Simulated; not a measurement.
# Ni8AsP7Tm4, a composed functional: a self-consistent calculation at fixed positions

Program: an electronic-structure code (development build), plane waves with its own PAW datasets. The cell is a crystal's, with a point defect. It was generated, and needn't be a real material.

## Input

Lengths are in Å, energies in eV and positions fractional. Keys for the starting density, mixing and convergence are left out.

```yaml
crystal:
  lattice:
    - [-1.939867, 1.714779, 4.714351]
    - [5.833251, 1.987215, 4.608085]
    - [2.212302, 5.777033, -4.862285]
  atoms:
    - { symbol: Ni, position: [0.018044, 0.142419, 0.626875] }
    - { symbol: Ni, position: [0.541734, 0.60003, 0.647381] }
    - { symbol: Ni, position: [0.508687, 0.15382, 0.132708] }
    - { symbol: Ni, position: [0.002513, 0.618752, 0.149291] }
    - { symbol: Ni, position: [0.9836, 0.371429, 0.882066] }
    - { symbol: Ni, position: [0.479805, 0.895404, 0.88216] }
    - { symbol: Ni, position: [0.499712, 0.369153, 0.362311] }
    - { symbol: Ni, position: [0.007035, 0.886236, 0.394364] }
    - { symbol: As, position: [0.860235, 0.177143, 0.32595] }
    - { symbol: P, position: [0.366224, 0.703574, 0.320487] }
    - { symbol: P, position: [0.388605, 0.197805, 0.828698] }
    - { symbol: P, position: [0.881339, 0.681147, 0.793194] }
    - { symbol: P, position: [0.103307, 0.32929, 0.186345] }
    - { symbol: P, position: [0.650996, 0.83359, 0.184547] }
    - { symbol: P, position: [0.647038, 0.318362, 0.684958] }
    - { symbol: P, position: [0.142334, 0.79249, 0.681497] }
    - { symbol: Tm, position: [0.989373, 0.019107, 0.971683] }
    - { symbol: Tm, position: [0.515627, 0.494279, 0.012181] }
    - { symbol: Tm, position: [0.476771, 0.020554, 0.480202] }
    - { symbol: Tm, position: [0.017867, 0.502608, 0.509109] }
kpoints:
  mp_grid: { grid: [4, 3, 3], shift: [0.0, 0.0, 0.5] }
magnetization:
  spin_polarized: false
scf:
  occupations: { method: fermi_dirac }
  lower_state_search: "off"
hamiltonian:
  pseudopotentials: { kind: paw }
  xc: { exchange: b88, correlation: lyp }
basis:
  ecutwfc: 420
```

## Result

- Free energy: -108718.4596 eV per cell, -5435.9230 eV per atom (its zero depends on the PAW datasets)
- Energy extrapolated to zero smearing: -108717.7260 eV per cell
- Valence electrons: 286
- k-points at the start of the run: 19
- Spin: not polarised

Electrons near each atom are the smooth valence density's integral over a sphere (radii in Å: Ni 1.38, As 1.40, P 1.39, Tm 1.40). The spheres may overlap, only waves up to 11 Å⁻¹ are summed, and the values aren't ionic charges.

| Atom | Electrons |
|---|---|
| Ni 1 | 18.41 |
| Ni 2 | 18.61 |
| Ni 3 | 18.76 |
| Ni 4 | 18.33 |
| Ni 5 | 18.56 |
| Ni 6 | 18.23 |
| Ni 7 | 18.45 |
| Ni 8 | 18.72 |
| As 9 | 15.57 |
| P 10 | 4.89 |
| P 11 | 5.21 |
| P 12 | 5.15 |
| P 13 | 5.39 |
| P 14 | 5.23 |
| P 15 | 5.61 |
| P 16 | 5.21 |
| Tm 17 | 21.06 |
| Tm 18 | 21.08 |
| Tm 19 | 21.06 |
| Tm 20 | 21.09 |

Long-wave Fourier components of the smooth valence density, as its integral over the cell times exp(-iG·r), in electrons:

| h k l | d, Å | Re | Im |
|---|---|---|---|
| 0 1 0 | 7.112 | 0.64 | -23.0 |
| 0 0 1 | 7.040 | -5.25 | -8.67 |
| 0 1 1 | 5.582 | -11.7 | -1.52 |
| 1 0 -1 | 4.949 | -13.4 | 1.12 |
| 1 1 0 | 4.728 | 10.2 | -4.59 |
| 1 1 -1 | 4.721 | -54.1 | 1.51 |
| 0 1 -1 | 4.574 | 5.00 | 2.93 |
| 1 0 0 | 4.539 | 7.02 | 8.01 |
| 1 0 -2 | 3.689 | 3.01 | -13.0 |
| 1 -1 -1 | 3.620 | 44.0 | -5.94 |
| 0 2 0 | 3.556 | 50.7 | -12.7 |
| 1 2 0 | 3.525 | 2.49 | -12.0 |
| 0 0 2 | 3.520 | 42.6 | 13.4 |
| 0 2 1 | 3.460 | -3.51 | 16.8 |

This state isn't known to be the ground state.
